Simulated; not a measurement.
# Fe2N3C2, PBE +U: a self-consistent calculation at fixed positions

Program: an electronic-structure code (development build), plane waves with its own PAW datasets. The cell is a crystal's, with a point defect. It was generated, and needn't be a real material.

## Input

Lengths are in Å, energies in eV and positions fractional. Keys for the starting density, mixing and convergence are left out.

```yaml
crystal:
  lattice:
    - [1.645075, 2.853241, 0.029134]
    - [-1.580047, 2.815697, -0.030339]
    - [0.171034, -0.002, 9.497742]
  atoms:
    - { symbol: Fe, position: [0.00614, 0.003879, 0.499565], spin: 4.0 }
    - { symbol: Fe, position: [0.976174, 0.023982, 0.001666], spin: -4.0 }
    - { symbol: "N", position: [0.349351, 0.357486, 0.873653] }
    - { symbol: "N", position: [0.686392, 0.64564, 0.128448] }
    - { symbol: "N", position: [0.34102, 0.339827, 0.621313] }
    - { symbol: C, position: [0.664096, 0.669932, 0.248609] }
    - { symbol: C, position: [0.338827, 0.310587, 0.74487] }
kpoints:
  mp_grid: { grid: [6, 6, 2], shift: [0.0, 0.5, 0.5] }
magnetization:
  spin_polarized: true
scf:
  occupations: { method: cold, width: 0.0562 }
hamiltonian:
  pseudopotentials: { kind: paw }
  xc: pbe
  hubbard:
    sites: [{ species: Fe, l: d, u_eff: 3.95 }]
    projectors: all-electron-ortho-atomic
basis:
  ecutwfc: 420
```

## Result

- Free energy: -10607.6416 eV per cell, -1515.3774 eV per atom (its zero depends on the PAW datasets)
- Energy extrapolated to zero smearing: -10607.6420 eV per cell
- Valence electrons: 55
- k-points at the start of the run: 36
- Spin: collinear
- Total spin moment of the cell: about -0.9 μB

Electrons near each atom are the smooth valence density's integral over a sphere (radii in Å: Fe 1.40, N 1.02, C 1.06). The spheres may overlap, only waves up to 11 Å⁻¹ are summed, and the values aren't ionic charges. The spin moments are the program's own, from other spheres that don't overlap.

| Atom | Electrons | Spin moment, μB |
|---|---|---|
| Fe 1 | 15.14 | 2.72 |
| Fe 2 | 15.23 | -3.33 |
| N 3 | 5.37 | -0.04 |
| N 4 | 5.53 | -0.01 |
| N 5 | 5.46 | -0.03 |
| C 6 | 4.55 | -0.02 |
| C 7 | 5.40 | 0.01 |

Long-wave Fourier components of the smooth valence density, as its integral over the cell times exp(-iG·r), in electrons:

| h k l | d, Å | Re | Im |
|---|---|---|---|
| 0 0 1 | 9.493 | 3.05 | 3.09 |
| 0 0 2 | 4.747 | 21.1 | -4.64 |
| 0 0 3 | 3.164 | -2.72 | 2.63 |
| 1 1 0 | 2.834 | 15.8 | 2.39 |
| 1 0 0 | 2.830 | 14.8 | -1.10 |
| 0 1 0 | 2.774 | 14.2 | -4.57 |
| 1 0 1 | 2.736 | 8.02 | 2.45 |
| 1 1 -1 | 2.716 | 8.59 | -0.55 |
| 1 1 1 | 2.715 | -10.2 | -1.82 |
| 1 0 -1 | 2.689 | -10.0 | 5.86 |
| 0 1 -1 | 2.686 | -10.6 | 1.65 |
| 0 1 1 | 2.640 | 6.97 | -0.47 |
| 1 0 2 | 2.465 | 24.2 | 1.70 |
| 1 1 -2 | 2.434 | 24.3 | -2.02 |

This state isn't known to be the ground state.
